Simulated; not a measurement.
# Ni4Si2O8, PBEsol +U: a self-consistent calculation at fixed positions

Program: an electronic-structure code (development build), plane waves with its own PAW datasets. The cell is a slab in vacuum. It was generated, and needn't be a real material.

## Input

Lengths are in Å, energies in eV and positions fractional. Keys for the starting density, mixing and convergence are left out.

```yaml
crystal:
  lattice:
    - [5.80802, 0.0, 0.0]
    - [-0.01429, 5.80498, 0.0]
    - [0.0, 0.0, 14.844455]
  atoms:
    - { symbol: Ni, position: [0.189743, 0.057931, 0.240192], spin: 2.0 }
    - { symbol: Ni, position: [0.195791, 0.561307, 0.239493], spin: 2.0 }
    - { symbol: Ni, position: [0.942492, 0.809054, 0.101551], spin: 2.0 }
    - { symbol: Ni, position: [0.440444, 0.800662, 0.101908], spin: 2.0 }
    - { symbol: Si, position: [0.692361, 0.309255, 0.1701] }
    - { symbol: Si, position: [0.190094, 0.30528, 0.031527] }
    - { symbol: O, position: [0.187892, 0.545923, 0.096821] }
    - { symbol: O, position: [0.692917, 0.54475, 0.104234] }
    - { symbol: O, position: [0.448706, 0.810915, 0.241819] }
    - { symbol: O, position: [0.450111, 0.301412, 0.237866] }
    - { symbol: O, position: [0.182536, 0.073448, 0.096062] }
    - { symbol: O, position: [0.695369, 0.0703, 0.10533] }
    - { symbol: O, position: [0.928479, 0.812568, 0.242338] }
    - { symbol: O, position: [0.928797, 0.306643, 0.235737] }
kpoints:
  mp_grid: { grid: [3, 3, 1], shift: [0.5, 0.0, 0.0] }
magnetization:
  spin_polarized: true
scf:
  occupations: { method: fermi_dirac }
  lower_state_search: full
hamiltonian:
  pseudopotentials: { kind: paw }
  xc: pbesol
  hubbard:
    projectors: all-electron-ortho-atomic
    sites: [{ species: Ni, l: d, u_eff: 2.74 }]
basis:
  ecutwfc: 420
```

## Result

- Free energy: -28937.8263 eV per cell, -2066.9876 eV per atom (its zero depends on the PAW datasets)
- Energy extrapolated to zero smearing: -28937.7624 eV per cell
- Valence electrons: 128
- k-points at the start of the run: 5
- Spin: collinear
- Total spin moment of the cell: about 1.9 μB

Electrons near each atom are the smooth valence density's integral over a sphere (radii in Å: Ni 1.38, Si 1.40, O 0.95). The spheres may overlap, only waves up to 11 Å⁻¹ are summed, and the values aren't ionic charges. The spin moments are the program's own, from other spheres that don't overlap.

| Atom | Electrons | Spin moment, μB |
|---|---|---|
| Ni 1 | 17.36 | -1.25 |
| Ni 2 | 17.30 | -1.29 |
| Ni 3 | 17.38 | 1.54 |
| Ni 4 | 17.31 | 1.55 |
| Si 5 | 6.09 | 0.00 |
| Si 6 | 4.47 | 0.02 |
| O 7 | 5.73 | 0.02 |
| O 8 | 5.71 | 0.12 |
| O 9 | 5.41 | 0.39 |
| O 10 | 5.65 | 0.01 |
| O 11 | 5.75 | 0.01 |
| O 12 | 5.70 | 0.12 |
| O 13 | 5.39 | 0.44 |
| O 14 | 5.68 | 0.03 |

Long-wave Fourier components of the smooth valence density, as its integral over the cell times exp(-iG·r), in electrons:

| h k l | d, Å | Re | Im |
|---|---|---|---|
| 0 0 1 | 14.845 | 56.9 | -98.3 |
| 0 0 2 | 7.422 | -38.6 | -65.5 |
| 1 0 0 | 5.808 | 11.5 | -28.9 |
| 0 1 0 | 5.805 | 9.10 | 24.0 |
| 1 0 1 | 5.409 | -24.6 | -13.6 |
| 1 0 -1 | 5.409 | 28.4 | 7.00 |
| 0 1 1 | 5.406 | 21.5 | 13.3 |
| 0 1 -1 | 5.406 | -8.06 | 24.9 |
| 0 0 3 | 4.948 | -28.5 | 0.88 |
| 1 0 2 | 4.574 | -10.9 | 22.2 |
| 1 0 -2 | 4.574 | -6.23 | 25.3 |
| 0 1 2 | 4.573 | 25.4 | -1.44 |
| 0 1 -2 | 4.573 | -21.7 | 15.1 |
| 1 -1 0 | 4.111 | 0.70 | 0.77 |

This state isn't known to be the ground state.
